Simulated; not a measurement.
# BaPrO3, r2SCAN +U: a self-consistent calculation at fixed positions

Program: an electronic-structure code (development build), plane waves with its own PAW datasets. The cell is a known structure type with other elements put in, then strained and with its atoms displaced. It was generated, and needn't be a real material.

## Input

Lengths are in Å, energies in eV and positions fractional. Keys for the starting density, mixing and convergence are left out.

```yaml
crystal:
  lattice:
    - [4.486588, -0.01796, -0.061418]
    - [-0.01796, 4.53618, -0.018544]
    - [-0.061418, -0.018544, 4.537885]
  atoms:
    - { symbol: Ba, position: [0.999175, 0.97597, 0.989343] }
    - { symbol: Pr, position: [0.48571, 0.46958, 0.511114], spin: 2.0 }
    - { symbol: O, position: [0.495245, 0.489109, 0.003875] }
    - { symbol: O, position: [0.008063, 0.517079, 0.48857] }
    - { symbol: O, position: [0.505721, 0.01827, 0.52134] }
kpoints:
  mp_grid: { grid: [4, 4, 4], shift: [0.0, 0.5, 0.0] }
magnetization:
  spin_polarized: true
scf:
  occupations: { method: methfessel_paxton, width: 0.161 }
hamiltonian:
  pseudopotentials: { kind: paw }
  xc: r2scan
  hubbard:
    projectors: atomic
    sites:
      - { species: Pr, l: f, u_eff: 3.94 }
      - { species: O, l: p, u_eff: 1.32 }
    double_counting: amf
basis:
  ecutwfc: 500
```

## Result

- Free energy: -14628.5040 eV per cell, -2925.7008 eV per atom (its zero depends on the PAW datasets)
- Energy extrapolated to zero smearing: -14628.5040 eV per cell
- Valence electrons: 41
- k-points at the start of the run: 32
- Spin: collinear
- Total spin moment of the cell: about 1.0 μB

Electrons near each atom are the smooth valence density's integral over a sphere (radii in Å: Ba 1.40, Pr 1.40, O 0.95). The spheres may overlap, only waves up to 11 Å⁻¹ are summed, and the values aren't ionic charges. The spin moments are the program's own, from other spheres that don't overlap.

| Atom | Electrons | Spin moment, μB |
|---|---|---|
| Ba 1 | 7.27 | 0.00 |
| Pr 2 | 10.70 | 0.99 |
| O 3 | 5.64 | -0.03 |
| O 4 | 5.66 | -0.03 |
| O 5 | 5.68 | -0.03 |

Long-wave Fourier components of the smooth valence density, as the integral over the cell of the density times exp(-iG·r), in electrons:

| h k l | d, Å | Re | Im |
|---|---|---|---|
| 0 0 1 | 4.537 | -8.08 | 1.20 |
| 0 1 0 | 4.536 | -8.10 | -1.16 |
| 1 0 0 | 4.485 | -8.11 | -0.98 |
| 1 0 -1 | 3.234 | 5.12 | 1.55 |
| 0 1 -1 | 3.221 | 4.87 | 0.52 |
| 1 -1 0 | 3.202 | 5.04 | -2.01 |
| 0 1 1 | 3.194 | 5.08 | 2.36 |
| 1 1 0 | 3.176 | 4.82 | 4.21 |
| 1 0 1 | 3.147 | 4.82 | -0.54 |
| 1 1 -1 | 2.633 | 10.6 | -1.86 |
| 1 -1 -1 | 2.633 | 10.4 | 0.36 |
| 1 -1 1 | 2.600 | 10.4 | 0.61 |
| 1 1 1 | 2.572 | 10.1 | -1.58 |
| 0 0 2 | 2.268 | 15.4 | -0.85 |

This state isn't known to be the ground state. An open f shell has many self-consistent states, and a run often ends in a higher one.
